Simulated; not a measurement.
# TiSbNi, PBE: a self-consistent calculation at fixed positions

Program: an electronic-structure code (development build), plane waves with its own PAW datasets. The cell is strained, with displaced atoms. It was generated, and needn't be a real material.

## Input

Lengths are in Å, energies in eV and positions fractional. Keys for the starting density, mixing and convergence are left out.

```yaml
crystal:
  lattice:
    - [0.034632, 2.891952, 2.927623]
    - [2.936138, -0.082998, 3.045254]
    - [2.901001, 2.974446, -0.047862]
  atoms:
    - { symbol: Ti, position: [0.245587, 0.257057, 0.230635] }
    - { symbol: Sb, position: [0.505207, 0.518293, 0.473076] }
    - { symbol: Ni, position: [0.039546, 0.951158, 0.039592] }
kpoints:
  mp_grid: { grid: [5, 5, 5], shift: [0.5, 0.5, 0.0] }
magnetization:
  spin_polarized: false
scf:
  occupations: { method: fermi_dirac }
  lower_state_search: "off"
hamiltonian:
  pseudopotentials: { kind: paw }
  xc: pbe
basis:
  ecutwfc: 420
```

## Result

- Free energy: -14823.5660 eV per cell, -4941.1887 eV per atom (its zero depends on the PAW datasets)
- Energy extrapolated to zero smearing: -14823.5378 eV per cell
- Valence electrons: 45
- k-points at the start of the run: 63
- Spin: not polarised

Electrons near each atom are the smooth valence density's integral over a sphere (radii in Å: Ti 1.40, Sb 1.40, Ni 1.38). The spheres may overlap, only waves up to 11 Å⁻¹ are summed, and the values aren't ionic charges.

| Atom | Electrons |
|---|---|
| Ti 1 | 11.38 |
| Sb 2 | 13.49 |
| Ni 3 | 17.71 |

Long-wave Fourier components of the smooth valence density, as its integral over the cell times exp(-iG·r), in electrons:

| h k l | d, Å | Re | Im |
|---|---|---|---|
| 0 1 0 | 3.507 | 3.57 | -2.61 |
| 0 0 1 | 3.452 | 5.25 | -13.3 |
| 1 1 1 | 3.383 | 3.50 | 4.98 |
| 1 0 0 | 3.330 | 4.43 | -11.1 |
| 1 1 0 | 3.006 | 15.1 | -0.40 |
| 1 0 1 | 2.971 | 13.4 | -6.40 |
| 0 1 1 | 2.901 | 14.9 | 0.70 |
| 0 1 -1 | 2.174 | 21.0 | 3.22 |
| 1 2 1 | 2.112 | 22.2 | 1.00 |
| 1 1 2 | 2.076 | 20.7 | -2.30 |
| 1 -1 0 | 2.075 | 20.3 | -4.83 |
| 1 0 -1 | 2.063 | 21.7 | -1.69 |
| 2 1 1 | 2.057 | 20.7 | -3.97 |
| 1 2 0 | 1.845 | 4.28 | 9.13 |

This state isn't known to be the ground state.
